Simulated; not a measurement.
# SnOYb3, PBE: a self-consistent calculation at fixed positions

Program: an electronic-structure code (development build), plane waves with its own PAW datasets. The cell is strained, with displaced atoms. It was generated, and needn't be a real material.

## Input

Lengths are in Å, energies in eV and positions fractional. Keys for the starting density, mixing and convergence are left out.

```yaml
crystal:
  lattice:
    - [4.775101, -0.090675, -0.024939]
    - [-0.090675, 4.587544, -0.20286]
    - [-0.024939, -0.20286, 4.746124]
  atoms:
    - { symbol: Sn, position: [0.010316, 0.028052, 0.9781] }
    - { symbol: O, position: [0.490738, 0.497255, 0.524067] }
    - { symbol: Yb, position: [0.024343, 0.509047, 0.473823] }
    - { symbol: Yb, position: [0.472507, 0.988398, 0.517415] }
    - { symbol: Yb, position: [0.503779, 0.487316, 0.007832] }
kpoints:
  mp_grid: { grid: [4, 4, 4], shift: [0.5, 0.0, 0.5] }
magnetization:
  spin_polarized: false
scf:
  occupations: { method: fermi_dirac }
  lower_state_search: "off"
hamiltonian:
  pseudopotentials: { kind: paw }
  xc: pbe
basis:
  ecutwfc: 420
```

## Result

- Free energy: -47981.3780 eV per cell, -9596.2756 eV per atom (its zero depends on the PAW datasets)
- Energy extrapolated to zero smearing: -47981.3057 eV per cell
- Valence electrons: 92
- k-points at the start of the run: 32
- Spin: not polarised

Electrons near each atom are the smooth valence density's integral over a sphere (radii in Å: Sn 1.40, O 0.95, Yb 1.40). The spheres may overlap, only waves up to 11 Å⁻¹ are summed, and the values aren't ionic charges.

| Atom | Electrons |
|---|---|
| Sn 1 | 12.40 |
| O 2 | 5.72 |
| Yb 3 | 22.22 |
| Yb 4 | 22.26 |
| Yb 5 | 22.21 |

Long-wave Fourier components of the smooth valence density, as its integral over the cell times exp(-iG·r), in electrons:

| h k l | d, Å | Re | Im |
|---|---|---|---|
| 1 0 0 | 4.772 | -14.3 | -7.14 |
| 0 0 1 | 4.732 | -14.0 | 0.24 |
| 0 1 0 | 4.572 | -14.4 | -1.01 |
| 0 1 -1 | 3.441 | -4.24 | -11.4 |
| 1 0 -1 | 3.382 | -3.84 | 9.14 |
| 1 -1 0 | 3.369 | -3.74 | -0.66 |
| 1 0 1 | 3.338 | -3.79 | 2.39 |
| 1 1 0 | 3.238 | -3.19 | -1.35 |
| 0 1 1 | 3.154 | -3.96 | 0.95 |
| 1 -1 1 | 2.818 | 50.5 | 0.90 |
| 1 1 -1 | 2.765 | 47.6 | -2.39 |
| 1 -1 -1 | 2.676 | 48.2 | -2.59 |
| 1 1 1 | 2.589 | 47.6 | 1.03 |
| 2 0 0 | 2.386 | 50.8 | -0.53 |

This state isn't known to be the ground state.
